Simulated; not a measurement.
# K2NaF6Mo, r2SCAN: a self-consistent calculation at fixed positions

Program: an electronic-structure code (development build), plane waves with its own PAW datasets. The cell is strained, with displaced atoms. It was generated, and needn't be a real material.

## Input

Lengths are in Å, energies in eV and positions fractional. Keys for the starting density, mixing and convergence are left out.

```yaml
crystal:
  lattice:
    - [-0.197426, 4.302103, 4.272639]
    - [4.061613, -0.280355, 4.355569]
    - [3.882086, 4.205505, -0.100828]
  atoms:
    - { symbol: K, position: [0.260739, 0.246909, 0.251036] }
    - { symbol: K, position: [0.744254, 0.746444, 0.749965] }
    - { symbol: Na, position: [0.506455, 0.492424, 0.507609] }
    - { symbol: F, position: [0.766774, 0.233914, 0.229233] }
    - { symbol: F, position: [0.236112, 0.765697, 0.245852] }
    - { symbol: F, position: [0.22735, 0.756436, 0.767295] }
    - { symbol: F, position: [0.761026, 0.2293, 0.761096] }
    - { symbol: F, position: [0.223202, 0.23992, 0.755161] }
    - { symbol: F, position: [0.766599, 0.743955, 0.235554] }
    - { symbol: Mo, position: [0.994393, 0.998952, 0.001419] }
kpoints:
  mp_grid: { grid: [4, 4, 4], shift: [0.5, 0.0, 0.0] }
magnetization:
  spin_polarized: false
scf:
  occupations: { method: gaussian, width: 0.1259 }
  lower_state_search: "off"
hamiltonian:
  pseudopotentials: { kind: paw }
  xc: r2scan
basis:
  ecutwfc: 500
```

## Result

- Free energy: -14409.0867 eV per cell, -1440.9087 eV per atom (its zero depends on the PAW datasets)
- Energy extrapolated to zero smearing: -14409.0192 eV per cell
- Valence electrons: 83
- k-points at the start of the run: 32
- Spin: not polarised

Electrons near each atom are the smooth valence density's integral over a sphere (radii in Å: K 1.40, Na 1.40, F 0.96, Mo 1.40). The spheres may overlap, only waves up to 11 Å⁻¹ are summed, and the values aren't ionic charges.

| Atom | Electrons |
|---|---|
| K 1 | 7.80 |
| K 2 | 7.80 |
| Na 3 | 8.51 |
| F 4 | 6.80 |
| F 5 | 6.73 |
| F 6 | 6.78 |
| F 7 | 6.74 |
| F 8 | 6.75 |
| F 9 | 6.74 |
| Mo 10 | 13.02 |

Long-wave Fourier components of the smooth valence density, as the integral over the cell of the density times exp(-iG·r), in electrons:

| h k l | d, Å | Re | Im |
|---|---|---|---|
| 0 1 0 | 5.134 | 5.69 | -0.19 |
| 1 0 0 | 5.015 | 6.73 | 0.78 |
| 0 0 1 | 4.847 | 5.83 | 0.29 |
| 1 1 1 | 4.705 | 5.66 | 0.85 |
| 1 0 1 | 4.378 | 17.2 | 1.16 |
| 1 1 0 | 4.362 | 17.4 | 0.30 |
| 0 1 1 | 4.059 | 17.4 | 0.17 |
| 0 1 -1 | 3.157 | 14.1 | 0.58 |
| 1 -1 0 | 3.118 | 14.2 | -0.76 |
| 2 1 1 | 3.026 | 13.6 | -0.99 |
| 1 0 -1 | 2.982 | 13.8 | 0.49 |
| 1 2 1 | 2.961 | 13.5 | -1.98 |
| 1 1 2 | 2.852 | 12.8 | 0.56 |
| 1 -1 1 | 2.721 | -2.30 | 1.08 |

This state isn't known to be the ground state.
